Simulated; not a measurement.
# Mn2As2Zn, HSE06: a self-consistent calculation at fixed positions

Program: an electronic-structure code (development build), plane waves with its own PAW datasets. The cell matches entry 1536588 of the Crystallography Open Database, at 1.019 times its volume per atom.

## Input

Lengths are in Å, energies in eV and positions fractional. Keys for the starting density, mixing and convergence are left out.

```yaml
crystal:
  lattice:
    - [4.124629, 0.0, 0.0]
    - [-2.062314, 3.572035, 0.0]
    - [0.0, 0.0, 6.613091]
  atoms:
    - { symbol: Mn, position: [0.3333, 0.6667, 0.36944] }
    - { symbol: Mn, position: [0.6667, 0.3333, 0.63056] }
    - { symbol: As, position: [0.3333, 0.6667, 0.76793] }
    - { symbol: As, position: [0.6667, 0.3333, 0.23207] }
    - { symbol: Zn, position: [0.0, 0.0, 0.0] }
kpoints:
  mp_grid: { grid: [3, 3, 2], shift: [0, 0, 0] }
magnetization:
  spin_polarized: false
scf:
  occupations: { method: methfessel_paxton, width: 0.0225 }
hamiltonian:
  pseudopotentials: { kind: paw }
  xc: hse06
basis:
  ecutwfc: 420
```

## Result

The hybrid ran on the mesh above. Its free energy and density were then corrected to a 5×5×3 mesh, by adding the change that a PBE run showed between the two meshes.

- Free energy: -20822.9716 eV per cell, -4164.5943 eV per atom (its zero depends on the PAW datasets)
- Valence electrons: 72
- k-points at the start of the run: 8
- Spin: not polarised

Electrons near each atom are the smooth valence density's integral over a sphere (radii in Å: Mn 1.40, As 1.40, Zn 1.40). The spheres may overlap, only waves up to 11 Å⁻¹ are summed, and the values aren't ionic charges.

| Atom | Electrons |
|---|---|
| Mn 1 | 14.26 |
| Mn 2 | 14.26 |
| As 3 | 14.09 |
| As 4 | 14.09 |
| Zn 5 | 10.83 |

Long-wave Fourier components of the smooth valence density, as its integral over the cell times exp(-iG·r), in electrons:

| h k l | d, Å | Re | Im |
|---|---|---|---|
| 0 0 1 | 6.613 | -4.77 | 0.00 |
| 0 1 0 | 3.572 | -13.4 | 0.00 |
| 1 0 0 | 3.572 | -13.4 | 0.00 |
| 1 -1 0 | 3.572 | -13.4 | 0.00 |
| 0 0 2 | 3.307 | -13.7 | 0.00 |
| 0 1 1 | 3.143 | 10.4 | 0.00 |
| 0 1 -1 | 3.143 | 18.9 | 0.00 |
| 1 0 1 | 3.143 | 18.9 | 0.00 |
| 1 0 -1 | 3.143 | 10.4 | 0.00 |
| 1 -1 1 | 3.143 | 10.4 | 0.00 |
| 1 -1 -1 | 3.143 | 19.0 | 0.00 |
| 0 1 2 | 2.426 | -2.34 | 0.00 |
| 0 1 -2 | 2.426 | 35.0 | 0.00 |
| 1 0 2 | 2.426 | 35.0 | 0.00 |

This state isn't known to be the ground state.
